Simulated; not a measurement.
# SnMn3NScF3, a composed functional: a self-consistent calculation at fixed positions

Program: an electronic-structure code (development build), plane waves with its own PAW datasets. The cell is a stack of two films. It was generated, and needn't be a real material.

## Input

Lengths are in Å, energies in eV and positions fractional. Keys for the starting density, mixing and convergence are left out.

```yaml
crystal:
  lattice:
    - [4.119069, -0.00153, 0.019026]
    - [0.013673, 4.11265, -0.004257]
    - [0.040759, -0.009271, 8.802511]
  atoms:
    - { symbol: Sn, position: [0.746668, 0.821843, 0.342081] }
    - { symbol: Mn, position: [0.253155, 0.307569, 0.36021], spin: 4.5 }
    - { symbol: Mn, position: [0.229289, 0.850279, 0.128929], spin: 4.5 }
    - { symbol: Mn, position: [0.761621, 0.324094, 0.117186], spin: -4.5 }
    - { symbol: "N", position: [0.240303, 0.402914, 0.097307] }
    - { symbol: Sc, position: [0.351204, 0.628846, 0.686107] }
    - { symbol: F, position: [0.648086, 0.353615, 0.912195] }
    - { symbol: F, position: [0.837243, 0.885822, 0.538305] }
    - { symbol: F, position: [0.147126, 0.10497, 0.828672] }
kpoints:
  mp_grid: { grid: [5, 5, 2], shift: [0.0, 0.5, 0.0] }
magnetization:
  spin_polarized: true
scf:
  occupations: { method: gaussian, width: 0.1109 }
hamiltonian:
  pseudopotentials: { kind: paw }
  xc: { exchange: { b88: 0.15, rpbe: 0.85 }, correlation: pbe }
basis:
  ecutwfc: 420
```

## Result

- Free energy: -22700.7854 eV per cell, -2522.3095 eV per atom (its zero depends on the PAW datasets)
- Energy extrapolated to zero smearing: -22700.7639 eV per cell
- Valence electrons: 96
- k-points at the start of the run: 26
- Spin: collinear
- Total spin moment of the cell: about 3.1 μB

Electrons near each atom are the smooth valence density's integral over a sphere (radii in Å: Sn 1.40, Mn 1.40, N 1.02, Sc 1.40, F 0.96). The spheres may overlap, only waves up to 11 Å⁻¹ are summed, and the values aren't ionic charges. The spin moments are the program's own, from other spheres that don't overlap.

| Atom | Electrons | Spin moment, μB |
|---|---|---|
| Sn 1 | 12.84 | -0.01 |
| Mn 2 | 14.11 | 3.43 |
| Mn 3 | 14.54 | 2.83 |
| Mn 4 | 14.67 | -2.87 |
| N 5 | 4.83 | -0.03 |
| Sc 6 | 9.09 | -0.39 |
| F 7 | 6.71 | -0.05 |
| F 8 | 6.82 | 0.01 |
| F 9 | 6.62 | 0.01 |

Long-wave Fourier components of the smooth valence density, as its integral over the cell times exp(-iG·r), in electrons:

| h k l | d, Å | Re | Im |
|---|---|---|---|
| 0 0 1 | 8.802 | 6.68 | -24.0 |
| 0 0 2 | 4.401 | -5.19 | -4.37 |
| 1 0 0 | 4.119 | 0.93 | -7.04 |
| 0 1 0 | 4.113 | -1.08 | -4.81 |
| 1 0 1 | 3.744 | 1.72 | -4.44 |
| 0 1 -1 | 3.729 | -2.12 | -11.4 |
| 0 1 1 | 3.723 | -7.02 | -13.6 |
| 1 0 -1 | 3.717 | -2.63 | 2.21 |
| 1 0 2 | 3.021 | -0.36 | 9.37 |
| 0 1 -2 | 3.008 | -11.9 | -5.91 |
| 0 1 2 | 3.002 | 11.8 | -0.59 |
| 1 0 -2 | 2.994 | 4.04 | 12.5 |
| 0 0 3 | 2.934 | -2.35 | -17.6 |
| 1 1 0 | 2.915 | 9.55 | 0.24 |

This state isn't known to be the ground state.
